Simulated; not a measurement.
# PbCa4, PBE: a self-consistent calculation at fixed positions

Program: an electronic-structure code (development build), plane waves with its own PAW datasets. The cell is a known structure type with other elements put in, then strained and with its atoms displaced. It was generated, and needn't be a real material.

## Input

Lengths are in Å, energies in eV and positions fractional. Keys for the starting density, mixing and convergence are left out.

```yaml
crystal:
  lattice:
    - [5.372839, -0.01041, 0.009979]
    - [-0.01041, 5.34721, -0.002579]
    - [0.009979, -0.002579, 5.356732]
  atoms:
    - { symbol: Pb, position: [0.4919, 0.523167, 0.506385] }
    - { symbol: Ca, position: [0.024738, 0.994237, 0.028483] }
    - { symbol: Ca, position: [0.020064, 0.515057, 0.477729] }
    - { symbol: Ca, position: [0.511491, 0.992558, 0.51128] }
    - { symbol: Ca, position: [0.516829, 0.503796, 0.002641] }
kpoints:
  mp_grid: { grid: [4, 4, 4], shift: [0.0, 0.0, 0.5] }
magnetization:
  spin_polarized: false
scf:
  occupations: { method: fermi_dirac }
  lower_state_search: "off"
hamiltonian:
  pseudopotentials: { kind: paw }
  xc: pbe
basis:
  ecutwfc: 420
```

## Result

- Free energy: -19171.1006 eV per cell, -3834.2201 eV per atom (its zero depends on the PAW datasets)
- Energy extrapolated to zero smearing: -19171.0044 eV per cell
- Valence electrons: 54
- k-points at the start of the run: 32
- Spin: not polarised

Electrons near each atom are the smooth valence density's integral over a sphere (radii in Å: Pb 1.40, Ca 1.40). The spheres may overlap, only waves up to 11 Å⁻¹ are summed, and the values aren't ionic charges.

| Atom | Electrons |
|---|---|
| Pb 1 | 12.66 |
| Ca 2 | 8.36 |
| Ca 3 | 8.67 |
| Ca 4 | 8.68 |
| Ca 5 | 8.65 |

Long-wave Fourier components of the smooth valence density, as its integral over the cell times exp(-iG·r), in electrons:

| h k l | d, Å | Re | Im |
|---|---|---|---|
| 1 0 0 | 5.373 | -11.6 | -1.41 |
| 0 0 1 | 5.357 | -11.5 | -1.64 |
| 0 1 0 | 5.347 | -11.3 | 3.28 |
| 1 0 1 | 3.800 | 8.90 | -2.25 |
| 1 -1 0 | 3.797 | 9.01 | 1.07 |
| 1 0 -1 | 3.786 | 9.48 | 3.33 |
| 0 1 -1 | 3.786 | 8.92 | -1.86 |
| 1 1 0 | 3.783 | 9.27 | -0.90 |
| 0 1 1 | 3.783 | 9.02 | -1.95 |
| 1 -1 1 | 3.103 | 14.7 | -4.30 |
| 1 -1 -1 | 3.093 | 15.2 | -3.52 |
| 1 1 1 | 3.093 | 14.8 | -2.47 |
| 1 1 -1 | 3.087 | 14.7 | -1.64 |
| 2 0 0 | 2.686 | 26.3 | -3.92 |

This state isn't known to be the ground state.
